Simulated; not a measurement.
# Ni5Eu, PBE: a self-consistent calculation at fixed positions

Program: an electronic-structure code (development build), plane waves with its own PAW datasets. The cell matches entry 1525166 of the Crystallography Open Database, at 1.014 times its volume per atom.

## Input

Lengths are in Å, energies in eV and positions fractional. Keys for the starting density, mixing and convergence are left out.

```yaml
crystal:
  lattice:
    - [4.94325949, 0.0, 0.0]
    - [-2.47162975, 4.28098329, 0.0]
    - [0.0, 0.0, 3.94958396]
  atoms:
    - { symbol: Ni, position: [0.3333, 0.6667, 0.0] }
    - { symbol: Ni, position: [0.6666, 0.3333, 0.0] }
    - { symbol: Eu, position: [0.0, 0.0, 0.0] }
    - { symbol: Ni, position: [0.5, 0.0, 0.5] }
    - { symbol: Ni, position: [0.5, 0.5, 0.5] }
    - { symbol: Ni, position: [0.0, 0.5, 0.5] }
kpoints:
  mp_grid: { grid: [4, 4, 5], shift: [0.0, 0.0, 0.5] }
magnetization:
  spin_polarized: true
scf:
  occupations: { method: fermi_dirac }
hamiltonian:
  pseudopotentials: { kind: paw }
  xc: pbe
basis:
  ecutwfc: 420
```

## Result

- Free energy: -37966.2825 eV per cell, -6327.7138 eV per atom (its zero depends on the PAW datasets)
- Energy extrapolated to zero smearing: -37966.1032 eV per cell
- Valence electrons: 107
- k-points at the start of the run: 21
- Spin: collinear
- Total spin moment of the cell: about 4.6 μB

Electrons near each atom are the smooth valence density's integral over a sphere (radii in Å: Ni 1.38, Eu 1.40). The spheres may overlap, only waves up to 11 Å⁻¹ are summed, and the values aren't ionic charges. The spin moments are the program's own, from other spheres that don't overlap.

| Atom | Electrons | Spin moment, μB |
|---|---|---|
| Ni 1 | 17.86 | -0.45 |
| Ni 2 | 17.86 | -0.45 |
| Eu 3 | 14.85 | 6.47 |
| Ni 4 | 17.86 | -0.49 |
| Ni 5 | 17.86 | -0.49 |
| Ni 6 | 17.86 | -0.49 |

Long-wave Fourier components of the smooth valence density, as its integral over the cell times exp(-iG·r), in electrons:

| h k l | d, Å | Re | Im |
|---|---|---|---|
| 1 0 0 | 4.281 | -18.6 | 0.00 |
| 1 -1 0 | 4.281 | -18.6 | 0.00 |
| 0 1 0 | 4.281 | -18.6 | 0.00 |
| 0 0 1 | 3.950 | -3.23 | 0.00 |
| 1 0 1 | 2.903 | 9.37 | 0.00 |
| 1 0 -1 | 2.903 | 9.37 | 0.00 |
| 1 -1 1 | 2.903 | 9.37 | 0.00 |
| 1 -1 -1 | 2.903 | 9.37 | 0.00 |
| 0 1 1 | 2.903 | 9.38 | 0.00 |
| 0 1 -1 | 2.903 | 9.38 | 0.00 |
| 2 -1 0 | 2.472 | 20.0 | 0.02 |
| 1 1 0 | 2.472 | 20.0 | 0.01 |
| 1 -2 0 | 2.472 | 20.0 | 0.01 |
| 2 0 0 | 2.140 | 28.6 | -0.01 |

This state isn't known to be the ground state.
